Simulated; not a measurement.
# NdPb3, PBE: a self-consistent calculation at fixed positions

Program: an electronic-structure code (development build), plane waves with its own PAW datasets. The cell is a known structure type with other elements put in, then strained and with its atoms displaced. It was generated, and needn't be a real material.

## Input

Lengths are in Å, energies in eV and positions fractional. Keys for the starting density, mixing and convergence are left out.

```yaml
crystal:
  lattice:
    - [4.811841, 0.000244, 0.001134]
    - [0.000244, 4.809086, 0.00139]
    - [0.001134, 0.00139, 4.810261]
  atoms:
    - { symbol: Nd, position: [0.062737, 0.921903, 0.028851] }
    - { symbol: Pb, position: [0.957327, 0.491283, 0.413862] }
    - { symbol: Pb, position: [0.387997, 0.024369, 0.484056] }
    - { symbol: Pb, position: [0.513693, 0.530421, 0.978594] }
kpoints:
  mp_grid: { grid: [4, 4, 4], shift: [0.5, 0.5, 0.5] }
magnetization:
  spin_polarized: false
scf:
  occupations: { method: fermi_dirac }
  lower_state_search: "off"
hamiltonian:
  pseudopotentials: { kind: paw }
  xc: pbe
basis:
  ecutwfc: 420
```

## Result

- Free energy: -43048.0534 eV per cell, -10762.0134 eV per atom (its zero depends on the PAW datasets)
- Energy extrapolated to zero smearing: -43047.7801 eV per cell
- Valence electrons: 56
- k-points at the start of the run: 32
- Spin: not polarised

Electrons near each atom are the smooth valence density's integral over a sphere (radii in Å: Nd 1.40, Pb 1.40). The spheres may overlap, only waves up to 11 Å⁻¹ are summed, and the values aren't ionic charges.

| Atom | Electrons |
|---|---|
| Nd 1 | 11.78 |
| Pb 2 | 12.17 |
| Pb 3 | 12.19 |
| Pb 4 | 12.14 |

Long-wave Fourier components of the smooth valence density, as the integral over the cell of the density times exp(-iG·r), in electrons:

| h k l | d, Å | Re | Im |
|---|---|---|---|
| 1 0 0 | 4.812 | 0.78 | -7.09 |
| 0 0 1 | 4.810 | 0.70 | -6.98 |
| 0 1 0 | 4.809 | -1.72 | 4.60 |
| 1 0 1 | 3.403 | -2.18 | -4.69 |
| 0 1 1 | 3.402 | -2.67 | 7.96 |
| 1 1 0 | 3.402 | 0.41 | -8.71 |
| 1 -1 0 | 3.401 | -0.74 | -13.2 |
| 1 0 -1 | 3.401 | -2.04 | 7.32 |
| 0 1 -1 | 3.400 | -2.90 | 5.66 |
| 1 1 1 | 2.778 | 22.5 | 7.87 |
| 1 -1 -1 | 2.777 | 22.8 | -1.53 |
| 1 -1 1 | 2.777 | 18.3 | 6.73 |
| 1 1 -1 | 2.776 | 24.8 | 0.39 |
| 2 0 0 | 2.406 | 14.7 | 4.23 |

This state isn't known to be the ground state. Spin polarisation was switched off, and a magnetic state may lie much lower.
